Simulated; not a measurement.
# Pd2Be4, a composed functional: a self-consistent calculation at fixed positions

Program: an electronic-structure code (development build), plane waves with its own PAW datasets. The cell is a known structure type with other elements put in, then strained and with its atoms displaced. It was generated, and needn't be a real material.

## Input

Lengths are in Å, energies in eV and positions fractional. Keys for the starting density, mixing and convergence are left out.

```yaml
crystal:
  lattice:
    - [-0.100258, 3.110498, 2.931728]
    - [2.675261, -0.034114, 2.865584]
    - [2.679707, 3.048801, -0.038561]
  atoms:
    - { symbol: Pd, position: [0.00221, 0.016998, 0.001472] }
    - { symbol: Pd, position: [0.255524, 0.223207, 0.341741] }
    - { symbol: Be, position: [0.606124, 0.596424, 0.671372] }
    - { symbol: Be, position: [0.162885, 0.639061, 0.612526] }
    - { symbol: Be, position: [0.609918, 0.67824, 0.086929] }
    - { symbol: Be, position: [0.574091, 0.211792, 0.604085] }
kpoints:
  mp_grid: { grid: [3, 3, 3], shift: [0, 0, 0] }
magnetization:
  spin_polarized: false
scf:
  occupations: { method: fermi_dirac }
hamiltonian:
  pseudopotentials: { kind: paw }
  xc: { exchange: pbe, correlation: pbe, exx: { coeff: 0.149 } }
basis:
  ecutwfc: 420
```

## Result

The hybrid ran on the mesh above. Its free energy and density were then corrected to a 5×5×5 mesh, by adding the change that a PBE run showed between the two meshes.

- Free energy: -14317.2825 eV per cell, -2386.2138 eV per atom (its zero depends on the PAW datasets)
- Valence electrons: 44
- k-points at the start of the run: 14
- Spin: not polarised

Electrons near each atom are the smooth valence density's integral over a sphere (radii in Å: Pd 1.40, Be 1.31). The spheres may overlap, only waves up to 11 Å⁻¹ are summed, and the values aren't ionic charges.

| Atom | Electrons |
|---|---|
| Pd 1 | 18.16 |
| Pd 2 | 18.31 |
| Be 3 | 3.06 |
| Be 4 | 3.28 |
| Be 5 | 2.90 |
| Be 6 | 3.22 |

Long-wave Fourier components of the smooth valence density, as its integral over the cell times exp(-iG·r), in electrons:

| h k l | d, Å | Re | Im |
|---|---|---|---|
| 1 0 0 | 3.442 | 10.6 | -12.3 |
| 0 0 1 | 3.348 | 4.67 | -9.28 |
| 0 1 0 | 3.334 | 13.2 | -12.7 |
| 1 1 1 | 3.280 | 16.4 | 8.72 |
| 1 0 1 | 3.095 | 2.29 | 6.59 |
| 1 1 0 | 2.916 | 0.46 | -2.87 |
| 0 1 1 | 2.725 | 1.06 | 2.96 |
| 2 1 1 | 2.131 | 15.3 | -4.75 |
| 0 1 -1 | 2.114 | 14.0 | 4.90 |
| 1 -1 0 | 2.079 | 15.6 | -0.88 |
| 1 0 -1 | 2.029 | 14.1 | 4.03 |
| 1 1 2 | 2.013 | 11.4 | -7.40 |
| 1 2 1 | 1.956 | 13.9 | -3.63 |
| 2 0 1 | 1.862 | 10.5 | 4.96 |

This state isn't known to be the ground state.
